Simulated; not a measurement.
# ThPd2Ge2, r2SCAN with spin-orbit coupling: a self-consistent calculation at fixed positions

Program: an electronic-structure code (development build), plane waves with its own PAW datasets. The cell matches entry 1539345 of the Crystallography Open Database, at 1.034 times its volume per atom.

## Input

Lengths are in Å, energies in eV and positions fractional. Keys for the starting density, mixing and convergence are left out.

```yaml
crystal:
  lattice:
    - [0.0, 4.343679, 0.0]
    - [4.343679, 0.0, 0.0]
    - [2.171839, 2.171839, -5.109259]
  atoms:
    - { symbol: Th, position: [0.0, 0.0, 0.0] }
    - { symbol: Pd, position: [0.75, 0.25, 0.5], spin: 1, spin_axis: [0.36432, 0.36432, -0.85706] }
    - { symbol: Pd, position: [0.25, 0.75, 0.5], spin: 1, spin_axis: [0.36432, 0.36432, -0.85706] }
    - { symbol: Ge, position: [0.375, 0.375, 0.25] }
    - { symbol: Ge, position: [0.625, 0.625, 0.75] }
kpoints:
  mp_grid: { grid: [5, 5, 4], shift: [0.5, 0.5, 0.5] }
magnetization:
  noncollinear: true
  spin_orbit: true
scf:
  occupations: { method: fermi_dirac }
hamiltonian:
  pseudopotentials: { kind: paw_fr }
  xc: r2scan
basis:
  ecutwfc: 500
```

## Result

- Free energy: -35774.8732 eV per cell, -7154.9746 eV per atom (its zero depends on the PAW datasets)
- Energy extrapolated to zero smearing: -35774.8402 eV per cell
- Valence electrons: 76
- k-points at the start of the run: 30
- Spin: spinor wavefunctions, with every site's spin moment under 0.01 μB

Electrons near each atom are the smooth valence density's integral over a sphere (radii in Å: Th 1.40, Pd 1.40, Ge 1.40). The spheres may overlap, only waves up to 11 Å⁻¹ are summed, and the values aren't ionic charges.

| Atom | Electrons |
|---|---|
| Th 1 | 8.37 |
| Pd 2 | 17.52 |
| Pd 3 | 17.52 |
| Ge 4 | 13.23 |
| Ge 5 | 13.23 |

Long-wave Fourier components of the smooth valence density, as its integral over the cell times exp(-iG·r), in electrons:

| h k l | d, Å | Re | Im |
|---|---|---|---|
| 0 0 1 | 5.109 | -23.0 | 0.00 |
| 0 1 0 | 3.998 | -9.78 | 0.00 |
| 1 0 0 | 3.998 | -9.78 | 0.00 |
| 0 1 1 | 3.998 | -9.78 | 0.00 |
| 1 0 1 | 3.998 | -9.78 | 0.00 |
| 1 -1 0 | 3.071 | -0.35 | 0.00 |
| 1 1 1 | 3.071 | -0.34 | 0.00 |
| 0 1 -1 | 2.680 | 15.6 | 0.00 |
| 1 0 -1 | 2.680 | 15.6 | 0.00 |
| 0 1 2 | 2.680 | 15.6 | 0.00 |
| 1 0 2 | 2.680 | 15.6 | 0.00 |
| 1 1 0 | 2.632 | 23.5 | 0.00 |
| 1 -1 1 | 2.632 | 23.5 | 0.00 |
| 1 -1 -1 | 2.632 | 23.5 | 0.00 |

This state isn't known to be the ground state.
